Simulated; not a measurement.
# Te2Se2O2, a composed functional: a self-consistent calculation at fixed positions

Program: an electronic-structure code (development build), plane waves with its own PAW datasets. The cell is a known structure type with other elements put in, then strained and with its atoms displaced. It was generated, and needn't be a real material.

## Input

Lengths are in Å, energies in eV and positions fractional. Keys for the starting density, mixing and convergence are left out.

```yaml
crystal:
  lattice:
    - [3.962673, 0.015472, -0.013454]
    - [0.015472, 3.947574, -0.005755]
    - [-0.024056, -0.010289, 7.08489]
  atoms:
    - { symbol: Te, position: [0.242204, 0.266962, 0.191299] }
    - { symbol: Te, position: [0.740858, 0.754873, 0.819371] }
    - { symbol: Se, position: [0.257016, 0.247782, 0.637008] }
    - { symbol: Se, position: [0.734608, 0.724171, 0.358887] }
    - { symbol: O, position: [0.761443, 0.23142, 0.012399] }
    - { symbol: O, position: [0.255244, 0.762381, 0.00426] }
kpoints:
  mp_grid: { grid: [3, 3, 2], shift: [0, 0, 0] }
magnetization:
  spin_polarized: false
scf:
  occupations: { method: fermi_dirac }
hamiltonian:
  pseudopotentials: { kind: paw }
  xc:
    exchange: pbe
    correlation: pbe
    exx: { coeff: 0.142, omega: 0.208 }
basis:
  ecutwfc: 420
```

## Result

The hybrid ran on the mesh above. Its free energy and density were then corrected to a 5×5×3 mesh, by adding the change that a PBE run showed between the two meshes.

- Free energy: -26034.3490 eV per cell, -4339.0582 eV per atom (its zero depends on the PAW datasets)
- Valence electrons: 76
- k-points at the start of the run: 10
- Spin: not polarised

Electrons near each atom are the smooth valence density's integral over a sphere (radii in Å: Te 1.40, Se 1.40, O 0.95). The spheres may overlap, only waves up to 11 Å⁻¹ are summed, and the values aren't ionic charges.

| Atom | Electrons |
|---|---|
| Te 1 | 13.67 |
| Te 2 | 13.64 |
| Se 3 | 14.82 |
| Se 4 | 14.86 |
| O 5 | 5.56 |
| O 6 | 5.55 |

Long-wave Fourier components of the smooth valence density, as its integral over the cell times exp(-iG·r), in electrons:

| h k l | d, Å | Re | Im |
|---|---|---|---|
| 0 0 1 | 7.085 | 3.41 | -1.21 |
| 1 0 0 | 3.962 | -1.67 | -0.05 |
| 0 1 0 | 3.947 | -1.72 | -0.09 |
| 0 0 2 | 3.542 | -9.13 | -0.14 |
| 1 0 -1 | 3.468 | 1.73 | 1.39 |
| 0 1 -1 | 3.453 | 2.82 | -1.84 |
| 1 0 1 | 3.448 | 0.66 | 0.34 |
| 0 1 1 | 3.444 | 0.73 | 3.85 |
| 1 1 0 | 2.808 | -29.2 | -2.36 |
| 1 -1 0 | 2.786 | 29.3 | 1.40 |
| 1 0 -2 | 2.650 | 31.3 | 1.40 |
| 0 1 -2 | 2.640 | 33.1 | 1.41 |
| 0 1 2 | 2.633 | -29.8 | -0.73 |
| 1 0 2 | 2.632 | -30.3 | -0.88 |

This state isn't known to be the ground state.
